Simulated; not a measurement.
# Ce4As4, a composed functional +U: a self-consistent calculation at fixed positions

Program: an electronic-structure code (development build), plane waves with its own PAW datasets. The cell is strained, with displaced atoms. It was generated, and needn't be a real material.

## Input

Lengths are in Å, energies in eV and positions fractional. Keys for the starting density, mixing and convergence are left out.

```yaml
crystal:
  lattice:
    - [-6.199919, -0.146903, 0.017862]
    - [-0.017862, -0.116069, 6.046197]
    - [3.237932, 6.3302, 2.898099]
  atoms:
    - { symbol: Ce, position: [0.031046, 0.032047, 0.007209] }
    - { symbol: Ce, position: [0.543874, 0.512568, 0.005819] }
    - { symbol: Ce, position: [0.733377, 0.78461, 0.490115] }
    - { symbol: Ce, position: [0.2509, 0.270108, 0.488528] }
    - { symbol: As, position: [0.718041, 0.218481, 0.474647] }
    - { symbol: As, position: [0.249161, 0.810466, 0.509299] }
    - { symbol: As, position: [0.051919, 0.518008, 0.030547] }
    - { symbol: As, position: [0.511165, 0.01194, 0.992248] }
kpoints:
  mp_grid: { grid: [4, 3, 3], shift: [0.0, 0.0, 0.0] }
magnetization:
  spin_polarized: false
scf:
  occupations: { method: fermi_dirac }
hamiltonian:
  pseudopotentials: { kind: paw }
  xc: { exchange: { b88: 0.6, rpbe: 0.4 }, correlation: lyp }
  hubbard:
    projectors: all-electron-ortho-atomic
    sites: [{ species: Ce, l: f, u_eff: 4.11 }]
basis:
  ecutwfc: 420
```

## Result

- Free energy: -45817.9036 eV per cell, -5727.2380 eV per atom (its zero depends on the PAW datasets)
- Energy extrapolated to zero smearing: -45817.6561 eV per cell
- Valence electrons: 108
- k-points at the start of the run: 19
- Spin: not polarised

Electrons near each atom are the smooth valence density's integral over a sphere (radii in Å: Ce 1.40, As 1.40). The spheres may overlap, only waves up to 11 Å⁻¹ are summed, and the values aren't ionic charges.

| Atom | Electrons |
|---|---|
| Ce 1 | 9.23 |
| Ce 2 | 9.24 |
| Ce 3 | 9.31 |
| Ce 4 | 9.30 |
| As 5 | 14.28 |
| As 6 | 14.21 |
| As 7 | 14.20 |
| As 8 | 14.17 |

Eigenvalues of the Hubbard occupation matrices (for one spin):

- Ce 1 4f: 0.00 0.00 0.01 0.01 0.01 0.01 0.48
- Ce 2 4f: 0.00 0.01 0.01 0.01 0.01 0.01 0.47
- Ce 3 4f: 0.00 0.00 0.01 0.01 0.01 0.02 0.46
- Ce 4 4f: 0.00 0.01 0.01 0.01 0.02 0.02 0.44

Long-wave Fourier components of the smooth valence density, as its integral over the cell times exp(-iG·r), in electrons:

| h k l | d, Å | Re | Im |
|---|---|---|---|
| 0 0 1 | 6.306 | -0.04 | -5.34 |
| 1 0 -1 | 5.666 | 0.89 | 0.55 |
| 0 1 0 | 5.531 | 8.28 | -1.37 |
| 1 0 0 | 5.460 | -4.05 | -2.97 |
| 0 1 1 | 5.372 | -10.7 | 3.03 |
| 1 1 0 | 4.335 | -1.43 | 3.79 |
| 1 -1 -1 | 4.316 | -1.22 | 1.17 |
| 1 1 -1 | 3.676 | -21.0 | -0.45 |
| 1 -1 -2 | 3.571 | -19.7 | -1.95 |
| 1 0 -2 | 3.557 | 2.14 | 3.19 |
| 1 -1 0 | 3.552 | -21.1 | -0.49 |
| 0 1 -1 | 3.513 | -4.61 | -2.24 |
| 1 1 1 | 3.477 | -17.9 | 1.17 |
| 1 0 1 | 3.405 | 3.71 | -4.11 |

This state isn't known to be the ground state.
